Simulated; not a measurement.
# B4Ir6Er2, r2SCAN: a self-consistent calculation at fixed positions

Program: an electronic-structure code (development build), plane waves with its own PAW datasets. The cell is strained, with displaced atoms. It was generated, and needn't be a real material.

## Input

Lengths are in Å, energies in eV and positions fractional. Keys for the starting density, mixing and convergence are left out.

```yaml
crystal:
  lattice:
    - [5.38591, -0.062038, 0.03433]
    - [2.746741, -4.874654, -0.035793]
    - [0.089971, -0.071512, -6.102575]
  atoms:
    - { symbol: B, position: [0.330784, 0.335558, 0.006025] }
    - { symbol: B, position: [0.325946, 0.330663, 0.494347] }
    - { symbol: B, position: [0.657243, 0.67093, 0.996381] }
    - { symbol: B, position: [0.661418, 0.674702, 0.50104] }
    - { symbol: Ir, position: [0.505333, 0.489331, 0.253946] }
    - { symbol: Ir, position: [0.481305, 0.510283, 0.745261] }
    - { symbol: Ir, position: [0.97961, 0.510629, 0.241158] }
    - { symbol: Ir, position: [0.974245, 0.500833, 0.751157] }
    - { symbol: Ir, position: [0.502687, 0.995552, 0.258064] }
    - { symbol: Ir, position: [0.501719, 0.007922, 0.753193] }
    - { symbol: Er, position: [0.017556, 0.000119, 0.003253] }
    - { symbol: Er, position: [0.010447, 0.982947, 0.501483] }
kpoints:
  mp_grid: { grid: [4, 4, 3], shift: [0.0, 0.0, 0.5] }
magnetization:
  spin_polarized: false
scf:
  occupations: { method: fermi_dirac }
  lower_state_search: standard
hamiltonian:
  pseudopotentials: { kind: paw }
  xc: r2scan
basis:
  ecutwfc: 500
```

## Result

- Free energy: -96519.9724 eV per cell, -8043.3310 eV per atom (its zero depends on the PAW datasets)
- Energy extrapolated to zero smearing: -96519.5529 eV per cell
- Valence electrons: 158
- k-points at the start of the run: 26
- Spin: not polarised

Electrons near each atom are the smooth valence density's integral over a sphere (radii in Å: B 1.15, Ir 1.40, Er 1.40). The spheres may overlap, only waves up to 11 Å⁻¹ are summed, and the values aren't ionic charges.

| Atom | Electrons |
|---|---|
| B 1 | 3.15 |
| B 2 | 3.17 |
| B 3 | 3.30 |
| B 4 | 3.31 |
| Ir 5 | 16.39 |
| Ir 6 | 16.37 |
| Ir 7 | 16.46 |
| Ir 8 | 16.43 |
| Ir 9 | 16.38 |
| Ir 10 | 16.34 |
| Er 11 | 20.06 |
| Er 12 | 20.06 |

Long-wave Fourier components of the smooth valence density, as its integral over the cell times exp(-iG·r), in electrons:

| h k l | d, Å | Re | Im |
|---|---|---|---|
| 0 0 1 | 6.102 | -0.34 | -0.28 |
| 0 1 0 | 4.842 | 4.89 | 2.69 |
| 1 1 0 | 4.752 | 4.82 | -2.46 |
| 1 0 0 | 4.662 | 4.52 | -0.19 |
| 0 1 1 | 3.835 | -0.57 | -1.97 |
| 1 1 1 | 3.782 | -0.79 | -2.61 |
| 0 1 -1 | 3.752 | -0.36 | -1.57 |
| 1 1 -1 | 3.716 | -1.12 | -2.52 |
| 1 0 -1 | 3.712 | 0.33 | -0.48 |
| 1 0 1 | 3.697 | 2.88 | -0.73 |
| 0 0 2 | 3.051 | -25.7 | -0.48 |
| 1 2 0 | 2.796 | 13.3 | 1.67 |
| 1 -1 0 | 2.742 | 13.2 | -6.12 |
| 2 1 0 | 2.692 | 13.6 | -9.76 |

This state isn't known to be the ground state.
